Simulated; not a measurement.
# Co4C4O12, PBE +U: a self-consistent calculation at fixed positions

Program: an electronic-structure code (development build), plane waves with its own PAW datasets. The cell is a known structure type with other elements put in, at an estimated volume. It was generated, and needn't be a real material.

## Input

Lengths are in Å, energies in eV and positions fractional. Keys for the starting density, mixing and convergence are left out.

```yaml
crystal:
  lattice:
    - [2.23955501, 1.29300544, 4.47547933]
    - [-2.23955501, 3.87901632, 0.0]
    - [2.23955501, 6.46502719, -4.47547933]
  atoms:
    - { symbol: Co, position: [0.0, 0.0, 0.0] }
    - { symbol: Co, position: [0.5, 0.0, 0.5] }
    - { symbol: Co, position: [0.0, 0.5, 0.5] }
    - { symbol: Co, position: [0.5, 0.5, 0.0] }
    - { symbol: C, position: [0.0, 0.25, 0.25] }
    - { symbol: C, position: [0.5, 0.25, 0.75] }
    - { symbol: C, position: [0.0, 0.75, 0.75] }
    - { symbol: C, position: [0.5, 0.75, 0.25] }
    - { symbol: O, position: [0.1394, 0.9712, 0.3894] }
    - { symbol: O, position: [0.6394, 0.9712, 0.8894] }
    - { symbol: O, position: [0.0, 0.5288, 0.25] }
    - { symbol: O, position: [0.5, 0.5288, 0.75] }
    - { symbol: O, position: [0.3606, 0.25, 0.6106] }
    - { symbol: O, position: [0.8606, 0.25, 0.1106] }
    - { symbol: O, position: [0.3606, 0.0288, 0.1106] }
    - { symbol: O, position: [0.8606, 0.0288, 0.6106] }
    - { symbol: O, position: [0.0, 0.4712, 0.75] }
    - { symbol: O, position: [0.5, 0.4712, 0.25] }
    - { symbol: O, position: [0.1394, 0.75, 0.8894] }
    - { symbol: O, position: [0.6394, 0.75, 0.3894] }
kpoints:
  mp_grid: { grid: [4, 5, 3], shift: [0.5, 0.0, 0.0] }
magnetization:
  spin_polarized: true
scf:
  occupations: { method: fermi_dirac, width: 0.0376 }
hamiltonian:
  pseudopotentials: { kind: paw }
  xc: pbe
  hubbard:
    projectors: all-electron-ortho-atomic
    sites: [{ species: Co, l: d, u_eff: 2.12 }]
basis:
  ecutwfc: 420
```

## Result

- Free energy: -28304.1300 eV per cell, -1415.2065 eV per atom (its zero depends on the PAW datasets)
- Energy extrapolated to zero smearing: -28304.1300 eV per cell
- Valence electrons: 156
- k-points at the start of the run: 30
- Spin: collinear
- Total spin moment of the cell: about 0.0 μB

Electrons near each atom are the smooth valence density's integral over a sphere (radii in Å: Co 1.39, C 1.06, O 0.95). The spheres may overlap, only waves up to 11 Å⁻¹ are summed, and the values aren't ionic charges. The spin moments are the program's own, from other spheres that don't overlap.

| Atom | Electrons | Spin moment, μB |
|---|---|---|
| Co 1 | 17.15 | -2.45 |
| Co 2 | 17.15 | -2.45 |
| Co 3 | 17.15 | 2.45 |
| Co 4 | 17.15 | 2.45 |
| C 5 | 6.48 | 0.00 |
| C 6 | 6.48 | 0.00 |
| C 7 | 6.48 | 0.00 |
| C 8 | 6.48 | 0.00 |
| O 9 | 6.11 | 0.00 |
| O 10 | 6.11 | 0.00 |
| O 11 | 6.11 | 0.00 |
| O 12 | 6.11 | 0.00 |
| O 13 | 6.11 | 0.00 |
| O 14 | 6.11 | 0.00 |
| O 15 | 6.11 | 0.00 |
| O 16 | 6.11 | 0.00 |
| O 17 | 6.11 | 0.00 |
| O 18 | 6.11 | 0.00 |
| O 19 | 6.11 | 0.00 |
| O 20 | 6.11 | 0.00 |

Long-wave Fourier components of the smooth valence density, as its integral over the cell times exp(-iG·r), in electrons:

| h k l | d, Å | Re | Im |
|---|---|---|---|
| 0 0 2 | 3.359 | 31.3 | 0.00 |
| 1 1 1 | 3.359 | 31.3 | 0.00 |
| 1 -1 -1 | 3.359 | 31.3 | 0.00 |
| 2 0 0 | 2.538 | 62.4 | 0.00 |
| 1 1 -1 | 2.538 | 62.4 | 0.00 |
| 1 -1 -3 | 2.538 | 62.4 | 0.00 |
| 1 -1 1 | 2.240 | 29.0 | 0.00 |
| 1 1 3 | 2.240 | 29.0 | 0.00 |
| 0 2 2 | 2.240 | 29.0 | 0.00 |
| 2 0 -2 | 2.238 | -5.51 | 0.00 |
| 2 1 2 | 2.003 | 28.4 | 0.00 |
| 2 -1 0 | 2.003 | -28.4 | 0.00 |
| 0 1 -2 | 2.003 | 28.4 | 0.00 |
| 0 1 4 | 2.003 | -28.4 | 0.00 |

This state isn't known to be the ground state.
